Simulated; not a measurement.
# SrO, a composed functional: a self-consistent calculation at fixed positions

Program: an electronic-structure code (development build), plane waves with its own PAW datasets. The cell is a known structure type with other elements put in, then strained and with its atoms displaced. It was generated, and needn't be a real material.

## Input

Lengths are in Å, energies in eV and positions fractional. Keys for the starting density, mixing and convergence are left out.

```yaml
crystal:
  lattice:
    - [-0.009837, 2.602682, 2.587777]
    - [2.607926, -0.024886, 2.602826]
    - [2.622628, 2.632432, -0.039588]
  atoms:
    - { symbol: Sr, position: [0.89684, 0.060171, 0.037707] }
    - { symbol: O, position: [0.522152, 0.418978, 0.460072] }
kpoints:
  mp_grid: { grid: [6, 6, 6], shift: [0.0, 0.0, 0.0] }
magnetization:
  spin_polarized: false
scf:
  occupations: { method: fermi_dirac }
  lower_state_search: "off"
hamiltonian:
  pseudopotentials: { kind: paw }
  xc: { exchange: { slater: 0.57, rpbe: 0.43 }, correlation: pbe }
basis:
  ecutwfc: 420
```

## Result

- Free energy: -4024.7670 eV per cell, -2012.3835 eV per atom (its zero depends on the PAW datasets)
- Energy extrapolated to zero smearing: -4024.7670 eV per cell
- Valence electrons: 16
- k-points at the start of the run: 112
- Spin: not polarised

Electrons near each atom are the smooth valence density's integral over a sphere (radii in Å: Sr 1.40, O 0.95). The spheres may overlap, only waves up to 11 Å⁻¹ are summed, and the values aren't ionic charges.

| Atom | Electrons |
|---|---|
| Sr 1 | 8.33 |
| O 2 | 5.63 |

Long-wave Fourier components of the smooth valence density, as its integral over the cell times exp(-iG·r), in electrons:

| h k l | d, Å | Re | Im |
|---|---|---|---|
| 0 0 1 | 3.060 | 0.16 | -2.26 |
| 0 1 0 | 3.037 | 0.40 | -4.00 |
| 1 0 0 | 3.014 | -0.77 | 3.47 |
| 1 1 1 | 2.999 | 0.96 | -2.49 |
| 1 0 1 | 2.630 | 7.76 | 2.04 |
| 0 1 1 | 2.620 | 6.20 | 0.66 |
| 1 1 0 | 2.615 | 7.64 | 2.54 |
| 0 1 -1 | 1.874 | 4.49 | 0.41 |
| 1 0 -1 | 1.859 | 3.62 | 0.41 |
| 1 1 2 | 1.858 | 3.49 | 1.67 |
| 1 -1 0 | 1.854 | 3.06 | -0.03 |
| 1 2 1 | 1.842 | 2.80 | 1.76 |
| 2 1 1 | 1.835 | 3.69 | 2.33 |
| 1 0 2 | 1.596 | -0.81 | -0.50 |

This state isn't known to be the ground state.
